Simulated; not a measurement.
# SeCaSi2O7S, PBEsol: a self-consistent calculation at fixed positions

Program: an electronic-structure code (development build), plane waves with its own PAW datasets. The cell is a crystal's, with a point defect. It was generated, and needn't be a real material.

## Input

Lengths are in Å, energies in eV and positions fractional. Keys for the starting density, mixing and convergence are left out.

```yaml
crystal:
  lattice:
    - [3.78619, 4.780462, -0.014364]
    - [3.808729, -4.798298, -0.006719]
    - [1.066523, 0.00158, -5.074847]
  atoms:
    - { symbol: Se, position: [0.311545, 0.69315, 0.507465] }
    - { symbol: Ca, position: [0.715206, 0.291091, 0.492615] }
    - { symbol: Si, position: [0.211804, 0.231116, 0.081409] }
    - { symbol: Si, position: [0.777477, 0.796836, 0.904435] }
    - { symbol: O, position: [0.934823, 0.06946, 0.997494] }
    - { symbol: O, position: [0.370036, 0.369967, 0.781063] }
    - { symbol: O, position: [0.631093, 0.634023, 0.213721] }
    - { symbol: O, position: [0.343484, 0.032133, 0.251984] }
    - { symbol: O, position: [0.970922, 0.654119, 0.740905] }
    - { symbol: O, position: [0.112992, 0.408298, 0.289154] }
    - { symbol: O, position: [0.586439, 0.886225, 0.709326] }
    - { symbol: S, position: [0.368335, 0.647733, 0.952826] }
kpoints:
  mp_grid: { grid: [3, 3, 4], shift: [0.5, 0.5, 0.0] }
magnetization:
  spin_polarized: false
scf:
  occupations: { method: fermi_dirac }
  lower_state_search: "off"
hamiltonian:
  pseudopotentials: { kind: paw }
  xc: pbesol
basis:
  ecutwfc: 420
```

## Result

- Free energy: -13268.6194 eV per cell, -1105.7183 eV per atom (its zero depends on the PAW datasets)
- Energy extrapolated to zero smearing: -13268.5248 eV per cell
- Valence electrons: 82
- k-points at the start of the run: 19
- Spin: not polarised

Electrons near each atom are the smooth valence density's integral over a sphere (radii in Å: Se 1.40, Ca 1.40, Si 1.40, O 0.95, S 1.32). The spheres may overlap, only waves up to 11 Å⁻¹ are summed, and the values aren't ionic charges.

| Atom | Electrons |
|---|---|
| Se 1 | 14.66 |
| Ca 2 | 8.25 |
| Si 3 | 4.96 |
| Si 4 | 4.80 |
| O 5 | 5.64 |
| O 6 | 5.67 |
| O 7 | 5.60 |
| O 8 | 5.55 |
| O 9 | 5.57 |
| O 10 | 5.62 |
| O 11 | 5.68 |
| S 12 | 5.43 |

Long-wave Fourier components of the smooth valence density, as its integral over the cell times exp(-iG·r), in electrons:

| h k l | d, Å | Re | Im |
|---|---|---|---|
| 0 1 0 | 5.884 | -9.30 | 10.9 |
| 1 0 0 | 5.856 | -9.63 | -10.7 |
| 0 0 1 | 5.072 | -8.30 | 1.68 |
| 1 -1 0 | 4.789 | -5.85 | 14.5 |
| 0 1 1 | 4.197 | 0.73 | -5.57 |
| 1 0 1 | 4.192 | 3.77 | 3.67 |
| 1 1 0 | 3.714 | 6.31 | -1.15 |
| 0 1 -1 | 3.563 | 14.1 | -4.24 |
| 1 0 -1 | 3.554 | 10.6 | 5.53 |
| 1 -1 1 | 3.485 | 20.3 | -0.62 |
| 1 -1 -1 | 3.479 | 22.9 | 0.23 |
| 1 1 1 | 3.347 | -24.1 | 1.41 |
| 0 2 0 | 2.942 | -8.01 | -7.19 |
| 1 -2 0 | 2.939 | 8.23 | 3.04 |

This state isn't known to be the ground state.
